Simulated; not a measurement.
# ThCl6Cs2, PBEsol: a self-consistent calculation at fixed positions

Program: an electronic-structure code (development build), plane waves with its own PAW datasets. The cell is strained, with displaced atoms. It was generated, and needn't be a real material.

## Input

Lengths are in Å, energies in eV and positions fractional. Keys for the starting density, mixing and convergence are left out.

```yaml
crystal:
  lattice:
    - [7.631237, -0.010715, -0.018202]
    - [-3.824898, 6.739997, -0.128702]
    - [-0.014434, -0.126185, 5.938586]
  atoms:
    - { symbol: Th, position: [0.007866, 0.003678, 0.980609] }
    - { symbol: Cl, position: [0.162911, 0.839953, 0.26398] }
    - { symbol: Cl, position: [0.181769, 0.351506, 0.25319] }
    - { symbol: Cl, position: [0.653067, 0.834249, 0.270746] }
    - { symbol: Cl, position: [0.842537, 0.201277, 0.750609] }
    - { symbol: Cl, position: [0.347774, 0.167648, 0.741422] }
    - { symbol: Cl, position: [0.835061, 0.653332, 0.743702] }
    - { symbol: Cs, position: [0.338637, 0.649399, 0.765565] }
    - { symbol: Cs, position: [0.670632, 0.323523, 0.241968] }
kpoints:
  mp_grid: { grid: [3, 3, 3], shift: [0.0, 0.0, 0.0] }
magnetization:
  spin_polarized: false
scf:
  occupations: { method: fermi_dirac }
  lower_state_search: "off"
hamiltonian:
  pseudopotentials: { kind: paw }
  xc: pbesol
basis:
  ecutwfc: 420
```

## Result

- Free energy: -30611.4729 eV per cell, -3401.2748 eV per atom (its zero depends on the PAW datasets)
- Energy extrapolated to zero smearing: -30611.4729 eV per cell
- Valence electrons: 72
- k-points at the start of the run: 14
- Spin: not polarised

Electrons near each atom are the smooth valence density's integral over a sphere (radii in Å: Th 1.40, Cl 1.28, Cs 1.40). The spheres may overlap, only waves up to 11 Å⁻¹ are summed, and the values aren't ionic charges.

| Atom | Electrons |
|---|---|
| Th 1 | 8.43 |
| Cl 2 | 6.19 |
| Cl 3 | 6.19 |
| Cl 4 | 6.16 |
| Cl 5 | 6.19 |
| Cl 6 | 6.20 |
| Cl 7 | 6.20 |
| Cs 8 | 6.67 |
| Cs 9 | 6.67 |

Long-wave Fourier components of the smooth valence density, as its integral over the cell times exp(-iG·r), in electrons:

| h k l | d, Å | Re | Im |
|---|---|---|---|
| 0 1 0 | 6.730 | 6.04 | -1.41 |
| 1 -1 0 | 6.647 | 6.63 | -0.37 |
| 1 0 0 | 6.630 | 7.28 | -0.62 |
| 0 0 1 | 5.935 | 7.42 | 0.96 |
| 0 1 -1 | 4.546 | 4.75 | 0.26 |
| 1 0 -1 | 4.478 | 6.82 | -1.76 |
| 1 -1 1 | 4.463 | 6.79 | 0.76 |
| 1 -1 -1 | 4.391 | 4.88 | -0.32 |
| 1 0 1 | 4.369 | 5.79 | 0.62 |
| 0 1 1 | 4.362 | 6.56 | -1.85 |
| 1 -2 0 | 3.873 | 5.47 | -3.76 |
| 1 1 0 | 3.863 | 5.16 | -0.58 |
| 2 -1 0 | 3.816 | 5.16 | -3.46 |
| 0 2 0 | 3.365 | -10.5 | 0.67 |

This state isn't known to be the ground state.
